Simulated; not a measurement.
# HgPt2I4, HSE06: a self-consistent calculation at fixed positions

Program: an electronic-structure code (development build), plane waves with its own PAW datasets. The cell is a known structure type with other elements put in, then strained and with its atoms displaced. It was generated, and needn't be a real material.

## Input

Lengths are in Å, energies in eV and positions fractional. Keys for the starting density, mixing and convergence are left out.

```yaml
crystal:
  lattice:
    - [6.443032, 0.054393, -0.059663]
    - [0.054393, 6.416086, -0.007414]
    - [-0.059663, -0.007414, 6.471051]
  atoms:
    - { symbol: Hg, position: [0.007555, 0.003804, 0.987852] }
    - { symbol: Pt, position: [0.000404, 0.484064, 0.505886] }
    - { symbol: Pt, position: [0.514792, 0.99448, 0.505202] }
    - { symbol: I, position: [0.276015, 0.281356, 0.223442] }
    - { symbol: I, position: [0.278831, 0.732079, 0.774314] }
    - { symbol: I, position: [0.727408, 0.728909, 0.222932] }
    - { symbol: I, position: [0.745596, 0.280239, 0.760149] }
kpoints:
  mp_grid: { grid: [2, 2, 2], shift: [0, 0, 0] }
magnetization:
  spin_polarized: false
scf:
  occupations: { method: cold, width: 0.0994 }
hamiltonian:
  pseudopotentials: { kind: paw }
  xc: hse06
basis:
  ecutwfc: 420
```

## Result

The hybrid ran on the mesh above. Its free energy and density were then corrected to a 3×3×3 mesh, by adding the change that a PBE run showed between the two meshes.

- Free energy: -68935.1677 eV per cell, -9847.8811 eV per atom (its zero depends on the PAW datasets)
- Valence electrons: 124
- k-points at the start of the run: 8
- Spin: not polarised

Electrons near each atom are the smooth valence density's integral over a sphere (radii in Å: Hg 1.40, Pt 1.40, I 1.40). The spheres may overlap, only waves up to 11 Å⁻¹ are summed, and the values aren't ionic charges.

| Atom | Electrons |
|---|---|
| Hg 1 | 18.48 |
| Pt 2 | 16.73 |
| Pt 3 | 16.70 |
| I 4 | 15.00 |
| I 5 | 15.00 |
| I 6 | 15.00 |
| I 7 | 15.03 |

Long-wave Fourier components of the smooth valence density, as its integral over the cell times exp(-iG·r), in electrons:

| h k l | d, Å | Re | Im |
|---|---|---|---|
| 0 0 1 | 6.470 | -6.17 | 2.66 |
| 1 0 0 | 6.441 | 10.2 | 0.88 |
| 0 1 0 | 6.415 | 8.47 | -1.12 |
| 1 0 -1 | 4.608 | 15.0 | -5.70 |
| 1 1 0 | 4.584 | -11.5 | -3.69 |
| 0 1 -1 | 4.560 | 14.5 | 0.31 |
| 0 1 1 | 4.551 | 14.7 | 3.26 |
| 1 0 1 | 4.523 | 14.4 | -0.60 |
| 1 -1 0 | 4.508 | -11.4 | 4.43 |
| 1 1 -1 | 3.767 | 35.3 | -46.5 |
| 1 -1 -1 | 3.719 | 41.9 | 42.9 |
| 1 1 1 | 3.715 | 42.5 | 44.9 |
| 1 -1 1 | 3.679 | 40.8 | -48.2 |
| 0 0 2 | 3.235 | -4.62 | -2.12 |

This state isn't known to be the ground state.
